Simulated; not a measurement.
# CeS2K, a composed functional: a self-consistent calculation at fixed positions

Program: an electronic-structure code (development build), plane waves with its own PAW datasets. The cell is a known structure type with other elements put in, at an estimated volume. It was generated, and needn't be a real material.

## Input

Lengths are in Å, energies in eV and positions fractional. Keys for the starting density, mixing and convergence are left out.

```yaml
crystal:
  lattice:
    - [2.08963, 3.619343, 0.0]
    - [-2.08963, 3.619343, 0.0]
    - [0.0, -2.412896, 7.49198]
  atoms:
    - { symbol: Ce, position: [0.5, 0.5, 0.5] }
    - { symbol: S, position: [0.2334, 0.2334, 0.7002] }
    - { symbol: S, position: [0.7666, 0.7666, 0.2998] }
    - { symbol: K, position: [0.0, 0.0, 0.0] }
kpoints:
  mp_grid: { grid: [5, 5, 3], shift: [0.5, 0.5, 0.5] }
magnetization:
  spin_polarized: false
scf:
  occupations: { method: fermi_dirac }
  lower_state_search: standard
hamiltonian:
  pseudopotentials: { kind: paw }
  xc: { exchange: r2scan, correlation: pbesol }
basis:
  ecutwfc: 500
```

## Result

- Free energy: -9971.4469 eV per cell, -2492.8617 eV per atom (its zero depends on the PAW datasets)
- Energy extrapolated to zero smearing: -9971.3377 eV per cell
- Valence electrons: 33
- k-points at the start of the run: 24
- Spin: not polarised

Electrons near each atom are the smooth valence density's integral over a sphere (radii in Å: Ce 1.40, S 1.32, K 1.40). The spheres may overlap, only waves up to 11 Å⁻¹ are summed, and the values aren't ionic charges.

| Atom | Electrons |
|---|---|
| Ce 1 | 9.26 |
| S 2 | 5.43 |
| S 3 | 5.43 |
| K 4 | 7.83 |

Long-wave Fourier components of the smooth valence density, as its integral over the cell times exp(-iG·r), in electrons:

| h k l | d, Å | Re | Im |
|---|---|---|---|
| 0 0 1 | 7.492 | -5.38 | 0.00 |
| 0 0 2 | 3.746 | 6.15 | 0.00 |
| 1 1 -1 | 3.573 | 0.72 | 0.00 |
| 0 1 0 | 3.573 | 0.72 | 0.00 |
| 1 0 0 | 3.573 | 0.72 | 0.00 |
| 0 1 -1 | 3.445 | 4.70 | 0.00 |
| 1 0 -1 | 3.445 | 4.70 | 0.00 |
| 1 1 0 | 3.445 | 4.70 | 0.00 |
| 0 1 1 | 3.043 | 14.9 | 0.00 |
| 1 0 1 | 3.043 | 14.9 | 0.00 |
| 1 1 -2 | 3.043 | 14.9 | 0.00 |
| 0 1 -2 | 2.819 | 3.05 | 0.00 |
| 1 0 -2 | 2.819 | 3.05 | 0.00 |
| 1 1 1 | 2.819 | 3.05 | 0.00 |

This state isn't known to be the ground state.
